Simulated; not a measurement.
# Ba2O4ClSb2, a composed functional: a self-consistent calculation at fixed positions

Program: an electronic-structure code (development build), plane waves with its own PAW datasets. The cell is a crystal's, with a point defect. It was generated, and needn't be a real material.

## Input

Lengths are in Å, energies in eV and positions fractional. Keys for the starting density, mixing and convergence are left out.

```yaml
crystal:
  lattice:
    - [5.908205, -0.015359, 0.092276]
    - [2.970899, -6.412887, -0.055925]
    - [-0.086991, -0.087982, -5.641652]
  atoms:
    - { symbol: Ba, position: [0.867275, 0.248445, 0.74527] }
    - { symbol: Ba, position: [0.135947, 0.739838, 0.274443] }
    - { symbol: O, position: [0.284612, 0.000112, 0.019493] }
    - { symbol: O, position: [0.70341, 0.016264, 0.503779] }
    - { symbol: O, position: [0.71367, 0.975769, 0.001048] }
    - { symbol: O, position: [0.275282, 0.003795, 0.503351] }
    - { symbol: Cl, position: [0.744066, 0.491947, 0.268322] }
    - { symbol: Sb, position: [0.582515, 0.854919, 0.760998] }
    - { symbol: Sb, position: [0.433983, 0.13649, 0.247661] }
kpoints:
  mp_grid: { grid: [4, 3, 3], shift: [0.5, 0.5, 0.5] }
magnetization:
  spin_polarized: false
scf:
  occupations: { method: cold, width: 0.0184 }
  lower_state_search: "off"
hamiltonian:
  pseudopotentials: { kind: paw }
  xc:
    exchange: { pbe: { weight: 1.0, kappa: 1.218, mu: 0.1743 } }
    correlation: { pbe: { weight: 1.0, beta: 0.0704 } }
total_charge: -2
basis:
  ecutwfc: 420
```

## Result

- Free energy: -28025.5911 eV per cell, -3113.9546 eV per atom (its zero depends on the PAW datasets)
- Energy extrapolated to zero smearing: -28025.5911 eV per cell
- Valence electrons: 83
- k-points at the start of the run: 18
- Spin: not polarised

Electrons near each atom are the smooth valence density's integral over a sphere (radii in Å: Ba 1.40, O 0.95, Cl 1.28, Sb 1.40). The spheres may overlap, only waves up to 11 Å⁻¹ are summed, and the values aren't ionic charges.

| Atom | Electrons |
|---|---|
| Ba 1 | 7.44 |
| Ba 2 | 7.44 |
| O 3 | 5.71 |
| O 4 | 5.74 |
| O 5 | 5.78 |
| O 6 | 5.68 |
| Cl 7 | 6.27 |
| Sb 8 | 13.45 |
| Sb 9 | 13.49 |

Long-wave Fourier components of the smooth valence density, as its integral over the cell times exp(-iG·r), in electrons:

| h k l | d, Å | Re | Im |
|---|---|---|---|
| 0 1 0 | 6.403 | 32.4 | 0.29 |
| 0 0 1 | 5.638 | -0.94 | -5.94 |
| 1 1 0 | 5.375 | -17.3 | -4.99 |
| 1 0 0 | 5.351 | -17.9 | 6.29 |
| 0 1 1 | 4.299 | -5.39 | 5.64 |
| 0 1 -1 | 4.166 | 7.68 | -2.92 |
| 1 0 -1 | 3.964 | 11.7 | -0.52 |
| 1 1 -1 | 3.920 | -12.8 | 0.01 |
| 1 1 1 | 3.861 | 7.49 | -0.57 |
| 1 0 1 | 3.803 | -13.9 | 1.25 |
| 1 2 0 | 3.469 | -16.5 | 3.24 |
| 1 -1 0 | 3.450 | -14.5 | -3.78 |
| 0 2 0 | 3.201 | 10.8 | -0.17 |
| 1 -1 -1 | 3.002 | 27.1 | -0.06 |

This state isn't known to be the ground state.
